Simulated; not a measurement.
# Gd4Mn4Si4, r2SCAN: a self-consistent calculation at fixed positions

Program: an electronic-structure code (development build), plane waves with its own PAW datasets. The cell matches entry 1521339 of the Crystallography Open Database, at 1.036 times its volume per atom.

## Input

Lengths are in Å, energies in eV and positions fractional. Keys for the starting density, mixing and convergence are left out.

```yaml
crystal:
  lattice:
    - [4.06403444, 0.0, 0.0]
    - [0.0, 8.12806888, 0.0]
    - [0.0, 0.0, 7.24563909]
  atoms:
    - { symbol: Gd, position: [0.25, 0.125, 0.661], spin: 7.0 }
    - { symbol: Gd, position: [0.25, 0.625, 0.661], spin: -7.0 }
    - { symbol: Gd, position: [0.75, 0.375, 0.339], spin: 7.0 }
    - { symbol: Gd, position: [0.75, 0.875, 0.339], spin: -7.0 }
    - { symbol: Mn, position: [0.75, 0.125, 0.0], spin: 4.5 }
    - { symbol: Mn, position: [0.75, 0.625, 0.0], spin: -4.5 }
    - { symbol: Mn, position: [0.25, 0.375, 0.0], spin: 4.5 }
    - { symbol: Mn, position: [0.25, 0.875, 0.0], spin: -4.5 }
    - { symbol: Si, position: [0.25, 0.125, 0.22] }
    - { symbol: Si, position: [0.25, 0.625, 0.22] }
    - { symbol: Si, position: [0.75, 0.375, 0.78] }
    - { symbol: Si, position: [0.75, 0.875, 0.78] }
kpoints:
  mp_grid: { grid: [5, 3, 3], shift: [0.5, 0.5, 0.0] }
magnetization:
  spin_polarized: true
scf:
  occupations: { method: fermi_dirac, width: 0.1417 }
hamiltonian:
  pseudopotentials: { kind: paw }
  xc: r2scan
basis:
  ecutwfc: 500
```

## Result

- Free energy: -55565.1789 eV per cell, -4630.4316 eV per atom (its zero depends on the PAW datasets)
- Energy extrapolated to zero smearing: -55565.0009 eV per cell
- Valence electrons: 148
- k-points at the start of the run: 23 (the crystal's symmetry wasn't imposed)
- Spin: collinear
- Total spin moment of the cell: about -31.1 μB

Electrons near each atom are the smooth valence density's integral over a sphere (radii in Å: Gd 1.40, Mn 1.40, Si 1.40). The spheres may overlap, only waves up to 11 Å⁻¹ are summed, and the values aren't ionic charges. The spin moments are the program's own, from other spheres that don't overlap.

| Atom | Electrons | Spin moment, μB |
|---|---|---|
| Gd 1 | 15.72 | -7.27 |
| Gd 2 | 15.72 | -7.27 |
| Gd 3 | 15.72 | -7.27 |
| Gd 4 | 15.72 | -7.27 |
| Mn 5 | 14.32 | -3.67 |
| Mn 6 | 14.32 | -3.67 |
| Mn 7 | 14.35 | 3.61 |
| Mn 8 | 14.35 | 3.61 |
| Si 9 | 3.50 | 0.06 |
| Si 10 | 3.50 | 0.06 |
| Si 11 | 3.50 | 0.06 |
| Si 12 | 3.50 | 0.06 |

Long-wave Fourier components of the smooth valence density, as its integral over the cell times exp(-iG·r), in electrons:

| h k l | d, Å | Re | Im |
|---|---|---|---|
| 0 0 1 | 7.246 | 24.2 | 0.00 |
| 0 0 2 | 3.623 | 18.2 | 0.00 |
| 0 2 1 | 3.545 | 33.5 | 0.09 |
| 0 2 -1 | 3.545 | -33.5 | 0.09 |
| 1 0 1 | 3.545 | 33.5 | -0.09 |
| 1 0 -1 | 3.545 | -33.5 | -0.09 |
| 1 2 0 | 2.874 | -3.37 | 0.00 |
| 1 -2 0 | 2.874 | 3.37 | 0.00 |
| 0 2 2 | 2.704 | -35.0 | -0.03 |
| 0 2 -2 | 2.704 | 35.0 | -0.03 |
| 1 0 2 | 2.704 | -35.0 | 0.02 |
| 1 0 -2 | 2.704 | 35.0 | 0.02 |
| 1 2 1 | 2.671 | 57.6 | 0.00 |
| 1 2 -1 | 2.671 | 57.6 | 0.00 |

This state isn't known to be the ground state.
